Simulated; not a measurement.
# Zn2In4S8, a composed functional: a self-consistent calculation at fixed positions

Program: an electronic-structure code (development build), plane waves with its own PAW datasets. The cell is a known structure type with other elements put in, then strained and with its atoms displaced. It was generated, and needn't be a real material.

## Input

Lengths are in Å, energies in eV and positions fractional. Keys for the starting density, mixing and convergence are left out.

```yaml
crystal:
  lattice:
    - [-0.077399, 5.224564, 5.236328]
    - [5.099649, -0.083222, 5.242151]
    - [5.024272, 5.15501, -0.007845]
  atoms:
    - { symbol: Zn, position: [0.999946, 0.984009, 0.016778] }
    - { symbol: Zn, position: [0.232419, 0.265658, 0.241001] }
    - { symbol: In, position: [0.649279, 0.613181, 0.605839] }
    - { symbol: In, position: [0.113695, 0.626629, 0.637471] }
    - { symbol: In, position: [0.624619, 0.618883, 0.104589] }
    - { symbol: In, position: [0.599966, 0.136012, 0.62817] }
    - { symbol: S, position: [0.37164, 0.401118, 0.396887] }
    - { symbol: S, position: [0.402901, 0.866963, 0.889241] }
    - { symbol: S, position: [0.398814, 0.37315, 0.842612] }
    - { symbol: S, position: [0.855959, 0.402396, 0.855363] }
    - { symbol: S, position: [0.850537, 0.372875, 0.392613] }
    - { symbol: S, position: [0.858209, 0.860764, 0.874199] }
    - { symbol: S, position: [0.389876, 0.83934, 0.412461] }
    - { symbol: S, position: [0.86979, 0.854904, 0.400594] }
kpoints:
  mp_grid: { grid: [3, 3, 3], shift: [0.0, 0.0, 0.0] }
magnetization:
  spin_polarized: false
scf:
  occupations: { method: tetrahedron }
  lower_state_search: "off"
hamiltonian:
  pseudopotentials: { kind: paw }
  xc:
    exchange: { pbe: { weight: 1.0, kappa: 0.566, mu: 0.1809 } }
    correlation: { pbe: { weight: 1.0, beta: 0.0385 } }
basis:
  ecutwfc: 420
```

## Result

- Free energy: -36089.1596 eV per cell, -2577.7971 eV per atom (its zero depends on the PAW datasets)
- Valence electrons: 124
- k-points at the start of the run: 14
- Spin: not polarised

Electrons near each atom are the smooth valence density's integral over a sphere (radii in Å: Zn 1.40, In 1.40, S 1.32). The spheres may overlap, only waves up to 11 Å⁻¹ are summed, and the values aren't ionic charges.

| Atom | Electrons |
|---|---|
| Zn 1 | 11.22 |
| Zn 2 | 11.16 |
| In 3 | 11.85 |
| In 4 | 11.73 |
| In 5 | 11.77 |
| In 6 | 11.76 |
| S 7 | 5.52 |
| S 8 | 5.53 |
| S 9 | 5.54 |
| S 10 | 5.54 |
| S 11 | 5.53 |
| S 12 | 5.48 |
| S 13 | 5.42 |
| S 14 | 5.51 |

Long-wave Fourier components of the smooth valence density, as its integral over the cell times exp(-iG·r), in electrons:

| h k l | d, Å | Re | Im |
|---|---|---|---|
| 0 1 0 | 6.057 | -10.1 | 7.44 |
| 1 0 0 | 6.048 | -5.84 | 8.04 |
| 0 0 1 | 5.939 | -6.41 | 7.62 |
| 1 1 1 | 5.928 | -6.42 | -8.11 |
| 1 1 0 | 5.243 | -1.79 | 0.76 |
| 1 0 1 | 5.230 | -1.05 | -2.99 |
| 0 1 1 | 5.099 | 2.38 | 0.27 |
| 0 1 -1 | 3.708 | 18.8 | 2.17 |
| 1 -1 0 | 3.706 | 18.5 | -3.82 |
| 2 1 1 | 3.698 | 18.5 | 5.82 |
| 1 0 -1 | 3.656 | 18.3 | 1.77 |
| 1 2 1 | 3.655 | 18.6 | 1.99 |
| 1 1 2 | 3.598 | 18.7 | -5.59 |
| 1 -1 1 | 3.175 | 24.7 | -19.6 |

This state isn't known to be the ground state.
